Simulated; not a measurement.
# Sn2As2Pd2, r2SCAN: a self-consistent calculation at fixed positions

Program: an electronic-structure code (development build), plane waves with its own PAW datasets. The cell is a known structure type with other elements put in, at an estimated volume. It was generated, and needn't be a real material.

## Input

Lengths are in Å, energies in eV and positions fractional. Keys for the starting density, mixing and convergence are left out.

```yaml
crystal:
  lattice:
    - [1.928383, 3.340055, 0.0]
    - [-1.928383, 3.340055, 0.0]
    - [0.0, 0.0, 11.302292]
  atoms:
    - { symbol: Sn, position: [0.0, 0.0, 0.35787] }
    - { symbol: Sn, position: [0.0, 0.0, 0.85787] }
    - { symbol: As, position: [0.33333, 0.33334, 0.4737] }
    - { symbol: As, position: [0.66667, 0.66666, 0.9737] }
    - { symbol: Pd, position: [0.66667, 0.66666, 0.6437] }
    - { symbol: Pd, position: [0.33333, 0.33334, 0.1437] }
kpoints:
  mp_grid: { grid: [5, 5, 2], shift: [0.0, 0.0, 0.0] }
magnetization:
  spin_polarized: false
scf:
  occupations: { method: gaussian, width: 0.0961 }
  lower_state_search: "off"
hamiltonian:
  pseudopotentials: { kind: paw }
  xc: r2scan
basis:
  ecutwfc: 500
```

## Result

- Free energy: -35775.9443 eV per cell, -5962.6574 eV per atom (its zero depends on the PAW datasets)
- Energy extrapolated to zero smearing: -35775.9286 eV per cell
- Valence electrons: 94
- k-points at the start of the run: 10
- Spin: not polarised

Electrons near each atom are the smooth valence density's integral over a sphere (radii in Å: Sn 1.40, As 1.40, Pd 1.40). The spheres may overlap, only waves up to 11 Å⁻¹ are summed, and the values aren't ionic charges.

| Atom | Electrons |
|---|---|
| Sn 1 | 12.28 |
| Sn 2 | 12.28 |
| As 3 | 14.18 |
| As 4 | 14.18 |
| Pd 5 | 16.95 |
| Pd 6 | 16.95 |

Long-wave Fourier components of the smooth valence density, as its integral over the cell times exp(-iG·r), in electrons:

| h k l | d, Å | Re | Im |
|---|---|---|---|
| 0 0 2 | 5.651 | 12.6 | 0.52 |
| 1 1 0 | 3.340 | -5.63 | 0.00 |
| 0 1 0 | 3.340 | -5.63 | 0.00 |
| 1 0 0 | 3.340 | -5.63 | 0.00 |
| 0 1 1 | 3.203 | -19.7 | 4.79 |
| 0 1 -1 | 3.203 | 19.7 | 4.79 |
| 1 1 1 | 3.203 | 19.7 | -4.79 |
| 1 1 -1 | 3.203 | -19.7 | -4.79 |
| 1 0 1 | 3.203 | -19.7 | 4.79 |
| 1 0 -1 | 3.203 | 19.7 | 4.79 |
| 0 1 2 | 2.875 | -9.96 | 23.1 |
| 0 1 -2 | 2.875 | -9.96 | -23.1 |
| 1 0 2 | 2.875 | -9.96 | 23.1 |
| 1 0 -2 | 2.875 | -9.96 | -23.1 |

This state isn't known to be the ground state.
